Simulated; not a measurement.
# Au2Sb4La2, HSE06: a self-consistent calculation at fixed positions

Program: an electronic-structure code (development build), plane waves with its own PAW datasets. The cell is strained, with displaced atoms. It was generated, and needn't be a real material.

## Input

Lengths are in Å, energies in eV and positions fractional. Keys for the starting density, mixing and convergence are left out.

```yaml
crystal:
  lattice:
    - [4.310498, 0.0654, 0.004046]
    - [0.0654, 4.362755, -0.018]
    - [0.009514, -0.04233, 10.487945]
  atoms:
    - { symbol: Au, position: [0.699576, 0.221802, 0.982764] }
    - { symbol: Au, position: [0.274567, 0.772351, 0.001018] }
    - { symbol: Sb, position: [0.268816, 0.241904, 0.165435] }
    - { symbol: Sb, position: [0.7688, 0.714421, 0.826059] }
    - { symbol: La, position: [0.26793, 0.300753, 0.740461] }
    - { symbol: La, position: [0.750678, 0.740835, 0.238957] }
    - { symbol: Sb, position: [0.760566, 0.292601, 0.496392] }
    - { symbol: Sb, position: [0.274404, 0.736155, 0.506828] }
kpoints:
  mp_grid: { grid: [3, 3, 1], shift: [0, 0, 0] }
magnetization:
  spin_polarized: false
scf:
  occupations: { method: cold, width: 0.1048 }
hamiltonian:
  pseudopotentials: { kind: paw }
  xc: hse06
basis:
  ecutwfc: 420
```

## Result

The hybrid ran on the mesh above. Its free energy and density were then corrected to a 4×4×2 mesh, by adding the change that a PBE run showed between the two meshes.

- Free energy: -64774.4999 eV per cell, -8096.8125 eV per atom (its zero depends on the PAW datasets)
- Valence electrons: 120
- k-points at the start of the run: 5
- Spin: not polarised

Electrons near each atom are the smooth valence density's integral over a sphere (radii in Å: Au 1.40, Sb 1.40, La 1.40). The spheres may overlap, only waves up to 11 Å⁻¹ are summed, and the values aren't ionic charges.

| Atom | Electrons |
|---|---|
| Au 1 | 18.03 |
| Au 2 | 18.01 |
| Sb 3 | 13.34 |
| Sb 4 | 13.35 |
| La 5 | 8.28 |
| La 6 | 8.21 |
| Sb 7 | 13.14 |
| Sb 8 | 13.15 |

Long-wave Fourier components of the smooth valence density, as its integral over the cell times exp(-iG·r), in electrons:

| h k l | d, Å | Re | Im |
|---|---|---|---|
| 0 0 1 | 10.488 | 21.7 | 2.52 |
| 0 0 2 | 5.244 | 28.1 | 0.08 |
| 0 1 0 | 4.361 | -3.68 | 0.45 |
| 1 0 0 | 4.309 | -8.60 | -0.47 |
| 0 1 -1 | 4.039 | 14.0 | 3.90 |
| 0 1 1 | 4.015 | 1.18 | -3.94 |
| 1 0 1 | 3.989 | -13.7 | 0.54 |
| 1 0 -1 | 3.983 | 2.33 | -1.47 |
| 0 0 3 | 3.496 | -14.0 | 2.93 |
| 0 1 -2 | 3.367 | 15.3 | 1.26 |
| 0 1 2 | 3.340 | -8.47 | -1.85 |
| 1 0 2 | 3.333 | -26.4 | -0.24 |
| 1 0 -2 | 3.326 | 13.8 | -2.82 |
| 1 1 0 | 3.112 | 13.9 | -0.20 |

This state isn't known to be the ground state.
